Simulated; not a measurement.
# Cs2AlF6, PBE: a self-consistent calculation at fixed positions

Program: an electronic-structure code (development build), plane waves with its own PAW datasets. The cell is a crystal's, with a point defect. It was generated, and needn't be a real material.

## Input

Lengths are in Å, energies in eV and positions fractional. Keys for the starting density, mixing and convergence are left out.

```yaml
crystal:
  lattice:
    - [-0.022149, 4.709974, 4.632055]
    - [4.643993, -0.062998, 4.672905]
    - [4.566566, 4.673396, 0.014429]
  atoms:
    - { symbol: Cs, position: [0.256554, 0.268105, 0.211038] }
    - { symbol: Cs, position: [0.971228, 0.003801, 0.006022] }
    - { symbol: Al, position: [0.541231, 0.522008, 0.48552] }
    - { symbol: F, position: [0.324539, 0.648143, 0.685113] }
    - { symbol: F, position: [0.694773, 0.347492, 0.680227] }
    - { symbol: F, position: [0.6462, 0.321744, 0.334307] }
    - { symbol: F, position: [0.32764, 0.67907, 0.318701] }
    - { symbol: F, position: [0.695951, 0.719005, 0.2833] }
    - { symbol: F, position: [0.332406, 0.335103, 0.697621] }
kpoints:
  mp_grid: { grid: [4, 4, 4], shift: [0.5, 0.5, 0.5] }
magnetization:
  spin_polarized: false
scf:
  occupations: { method: fermi_dirac }
  lower_state_search: "off"
hamiltonian:
  pseudopotentials: { kind: paw }
  xc: pbe
basis:
  ecutwfc: 420
```

## Result

- Free energy: -16735.6531 eV per cell, -1859.5170 eV per atom (its zero depends on the PAW datasets)
- Energy extrapolated to zero smearing: -16735.5279 eV per cell
- Valence electrons: 63
- k-points at the start of the run: 32
- Spin: not polarised

Electrons near each atom are the smooth valence density's integral over a sphere (radii in Å: Cs 1.40, Al 1.40, F 0.96). The spheres may overlap, only waves up to 11 Å⁻¹ are summed, and the values aren't ionic charges.

| Atom | Electrons |
|---|---|
| Cs 1 | 6.69 |
| Cs 2 | 6.71 |
| Al 3 | 7.41 |
| F 4 | 6.79 |
| F 5 | 6.80 |
| F 6 | 6.74 |
| F 7 | 6.68 |
| F 8 | 6.80 |
| F 9 | 6.64 |

Long-wave Fourier components of the smooth valence density, as its integral over the cell times exp(-iG·r), in electrons:

| h k l | d, Å | Re | Im |
|---|---|---|---|
| 0 1 0 | 5.452 | -14.3 | -5.28 |
| 1 0 0 | 5.388 | -13.5 | -4.26 |
| 1 1 1 | 5.355 | -12.3 | 8.43 |
| 0 0 1 | 5.332 | -9.00 | -6.11 |
| 1 0 1 | 4.722 | 18.4 | 0.04 |
| 1 1 0 | 4.645 | 17.8 | 3.86 |
| 0 1 1 | 4.615 | 20.1 | -3.75 |
| 1 -1 0 | 3.336 | 7.32 | 1.74 |
| 0 1 -1 | 3.321 | 3.33 | 3.13 |
| 2 1 1 | 3.303 | 3.97 | 7.05 |
| 1 2 1 | 3.293 | 5.76 | -1.44 |
| 1 1 2 | 3.266 | 3.19 | 0.53 |
| 1 0 -1 | 3.255 | 4.25 | -0.96 |
| 1 -1 1 | 2.862 | 5.26 | -1.92 |

This state isn't known to be the ground state.
